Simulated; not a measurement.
# As3Sn4, a composed functional: a self-consistent calculation at fixed positions

Program: an electronic-structure code (development build), plane waves with its own PAW datasets. The cell is strained, with displaced atoms. It was generated, and needn't be a real material.

## Input

Lengths are in Å, energies in eV and positions fractional. Keys for the starting density, mixing and convergence are left out.

```yaml
crystal:
  lattice:
    - [0.636181, -3.982051, 0.023295]
    - [0.00149, 2.068715, -3.536794]
    - [12.120532, 0.119678, 0.065239]
  atoms:
    - { symbol: As, position: [0.928742, 0.973253, 0.020711] }
    - { symbol: Sn, position: [0.729208, 0.878626, 0.440338] }
    - { symbol: Sn, position: [0.362433, 0.17422, 0.587125] }
    - { symbol: Sn, position: [0.364749, 0.682814, 0.872273] }
    - { symbol: Sn, position: [0.571355, 0.248543, 0.134295] }
    - { symbol: As, position: [0.162607, 0.59743, 0.285717] }
    - { symbol: As, position: [0.92421, 0.443295, 0.732281] }
kpoints:
  mp_grid: { grid: [3, 3, 1], shift: [0, 0, 0] }
magnetization:
  spin_polarized: false
scf:
  occupations: { method: fermi_dirac }
hamiltonian:
  pseudopotentials: { kind: paw }
  xc:
    exchange: hjs_pbesol
    correlation: pbesol
    exx: { coeff: 0.221, omega: 0.241 }
basis:
  ecutwfc: 420
```

## Result

The hybrid ran on the mesh above. Its free energy and density were then corrected to a 5×5×2 mesh, by adding the change that a PBEsol run showed between the two meshes.

- Free energy: -38358.4123 eV per cell, -5479.7732 eV per atom (its zero depends on the PAW datasets)
- Valence electrons: 101
- k-points at the start of the run: 5
- Spin: not polarised

Electrons near each atom are the smooth valence density's integral over a sphere (radii in Å: As 1.40, Sn 1.40). The spheres may overlap, only waves up to 11 Å⁻¹ are summed, and the values aren't ionic charges.

| Atom | Electrons |
|---|---|
| As 1 | 14.12 |
| Sn 2 | 12.19 |
| Sn 3 | 12.21 |
| Sn 4 | 12.19 |
| Sn 5 | 12.25 |
| As 6 | 13.88 |
| As 7 | 14.06 |

Long-wave Fourier components of the smooth valence density, as its integral over the cell times exp(-iG·r), in electrons:

| h k l | d, Å | Re | Im |
|---|---|---|---|
| 0 0 1 | 11.941 | 3.86 | 0.06 |
| 0 0 2 | 5.971 | 0.14 | -2.96 |
| 0 0 3 | 3.980 | 2.91 | -4.46 |
| 0 1 0 | 3.526 | -1.29 | 1.71 |
| 1 -1 0 | 3.510 | -9.36 | 5.14 |
| 0 1 1 | 3.466 | 5.60 | -4.23 |
| 1 0 1 | 3.460 | 5.24 | 3.66 |
| 1 -1 1 | 3.451 | 1.66 | 0.58 |
| 1 0 0 | 3.432 | 4.08 | -0.32 |
| 0 1 -1 | 3.304 | -2.15 | 7.21 |
| 1 -1 -1 | 3.290 | -0.15 | 5.01 |
| 1 0 2 | 3.225 | -2.58 | 14.9 |
| 0 1 2 | 3.161 | 3.69 | -5.59 |
| 1 0 -1 | 3.158 | 2.87 | -0.34 |

This state isn't known to be the ground state.
